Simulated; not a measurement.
# SmCl2, PBE +U with spin-orbit coupling: a self-consistent calculation at fixed positions

Program: an electronic-structure code (development build), plane waves with its own PAW datasets. The cell is a known structure type with other elements put in, at an estimated volume, with no exact symmetry. It was generated, and needn't be a real material.

## Input

Lengths are in Å, energies in eV and positions fractional. Keys for the starting density, mixing and convergence are left out.

```yaml
crystal:
  lattice:
    - [0.0, 3.43069207, 3.43069207]
    - [3.43069207, 0.0, 3.43069207]
    - [3.43069207, 3.43069207, 0.0]
  atoms:
    - { symbol: Sm, position: [0.00605316, 0.995680195, 0.005287123] }
    - { symbol: Cl, position: [0.261261346, 0.255652902, 0.23061198] }
    - { symbol: Cl, position: [0.740664465, 0.76174928, 0.748256539] }
kpoints:
  mp_grid: { grid: [5, 5, 5], shift: [0.0, 0.0, 0.0] }
magnetization:
  noncollinear: true
  spin_orbit: true
scf:
  occupations: { method: gaussian, width: 0.0541 }
hamiltonian:
  pseudopotentials: { kind: paw_fr }
  xc: pbe
  hubbard:
    projectors: all-electron-ortho-atomic
    sites: [{ species: Sm, l: f, u_eff: 3.37 }]
basis:
  ecutwfc: 420
```

## Result

- Free energy: -10414.5140 eV per cell, -3471.5047 eV per atom (its zero depends on the PAW datasets)
- Energy extrapolated to zero smearing: -10414.5140 eV per cell
- Valence electrons: 30
- k-points at the start of the run: 63
- Spin: spinor wavefunctions, with every site's spin moment under 0.01 μB

Electrons near each atom are the smooth valence density's integral over a sphere (radii in Å: Sm 1.40, Cl 1.28). The spheres may overlap, only waves up to 11 Å⁻¹ are summed, and the values aren't ionic charges.

| Atom | Electrons |
|---|---|
| Sm 1 | 13.75 |
| Cl 2 | 6.28 |
| Cl 3 | 6.28 |

Eigenvalues of the Hubbard occupation matrices (spin and orbital together):

- Sm 1 4f: 0.00 0.00 0.00 0.00 0.00 0.00 0.01 0.01 0.99 0.99 0.99 0.99 0.99 0.99

Long-wave Fourier components of the smooth valence density, as its integral over the cell times exp(-iG·r), in electrons:

| h k l | d, Å | Re | Im |
|---|---|---|---|
| 0 0 1 | 3.961 | 11.5 | -0.33 |
| 0 1 0 | 3.961 | 11.1 | 0.28 |
| 1 0 0 | 3.961 | 10.3 | -0.41 |
| 1 1 1 | 3.961 | 10.8 | -0.48 |
| 0 1 1 | 3.431 | 1.51 | -0.16 |
| 1 0 1 | 3.431 | 1.48 | -1.23 |
| 1 1 0 | 3.431 | 1.51 | 0.41 |
| 0 1 -1 | 2.426 | 11.9 | -0.16 |
| 1 0 -1 | 2.426 | 11.9 | -0.38 |
| 1 1 2 | 2.426 | 11.9 | -0.20 |
| 1 -1 0 | 2.426 | 11.9 | -0.22 |
| 1 2 1 | 2.426 | 11.9 | -0.36 |
| 2 1 1 | 2.426 | 11.9 | -0.58 |
| 0 1 2 | 2.069 | 5.20 | -0.25 |

A later search on this cell and these settings reached a lower state, so the state above isn't the ground state. An open f shell has many self-consistent states, and a run often ends in a higher one.
